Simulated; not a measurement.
# Co2TiSn, PBE +U with spin-orbit coupling: a self-consistent calculation at fixed positions

Program: an electronic-structure code (development build), plane waves with its own PAW datasets. The cell is a known structure type with other elements put in, at an estimated volume. It was generated, and needn't be a real material.

## Input

Lengths are in Å, energies in eV and positions fractional. Keys for the starting density, mixing and convergence are left out.

```yaml
crystal:
  lattice:
    - [0.0, 3.106905, 3.106905]
    - [3.106905, 0.0, 3.106905]
    - [3.106905, 3.106905, 0.0]
  atoms:
    - { symbol: Co, position: [0.25, 0.25, 0.25] }
    - { symbol: Co, position: [0.75, 0.75, 0.75] }
    - { symbol: Ti, position: [0.0, 0.0, 0.0] }
    - { symbol: Sn, position: [0.5, 0.5, 0.5] }
kpoints:
  mp_grid: { grid: [5, 5, 5], shift: [0.0, 0.0, 0.0] }
magnetization:
  noncollinear: true
  spin_orbit: true
scf:
  occupations: { method: gaussian, width: 0.2979 }
hamiltonian:
  pseudopotentials: { kind: paw_fr }
  xc: pbe
  hubbard:
    projectors: all-electron-ortho-atomic
    sites: [{ species: Ti, l: d, u_eff: 4.0 }]
basis:
  ecutwfc: 420
```

## Result

- Free energy: -18776.2625 eV per cell, -4694.0656 eV per atom (its zero depends on the PAW datasets)
- Energy extrapolated to zero smearing: -18776.1449 eV per cell
- Valence electrons: 60
- k-points at the start of the run: 10
- Spin: spinor wavefunctions, with every site's spin moment under 0.01 μB

Electrons near each atom are the smooth valence density's integral over a sphere (radii in Å: Co 1.39, Ti 1.40, Sn 1.40). The spheres may overlap, only waves up to 11 Å⁻¹ are summed, and the values aren't ionic charges.

| Atom | Electrons |
|---|---|
| Co 1 | 16.77 |
| Co 2 | 16.77 |
| Ti 3 | 10.73 |
| Sn 4 | 12.41 |

Eigenvalues of the Hubbard occupation matrices (spin and orbital together):

- Ti 3 3d: 0.13 0.13 0.13 0.13 0.36 0.36 0.39 0.39 0.39 0.39

Long-wave Fourier components of the smooth valence density, as its integral over the cell times exp(-iG·r), in electrons:

| h k l | d, Å | Re | Im |
|---|---|---|---|
| 0 1 0 | 3.587 | -1.15 | 0.00 |
| 1 0 0 | 3.587 | -1.15 | 0.00 |
| 0 0 1 | 3.587 | -1.15 | 0.00 |
| 1 1 1 | 3.587 | -1.15 | 0.00 |
| 0 1 1 | 3.107 | -9.92 | 0.00 |
| 1 0 1 | 3.107 | -9.92 | 0.00 |
| 1 1 0 | 3.107 | -9.92 | 0.00 |
| 0 1 -1 | 2.197 | 31.8 | 0.00 |
| 1 0 -1 | 2.197 | 31.8 | 0.00 |
| 1 1 2 | 2.197 | 31.8 | 0.00 |
| 1 2 1 | 2.197 | 31.8 | 0.00 |
| 1 -1 0 | 2.197 | 31.8 | 0.00 |
| 2 1 1 | 2.197 | 31.8 | 0.00 |
| 0 1 2 | 1.873 | -0.39 | 0.00 |

A later search on this cell and these settings reached a lower state, so the state above isn't the ground state.
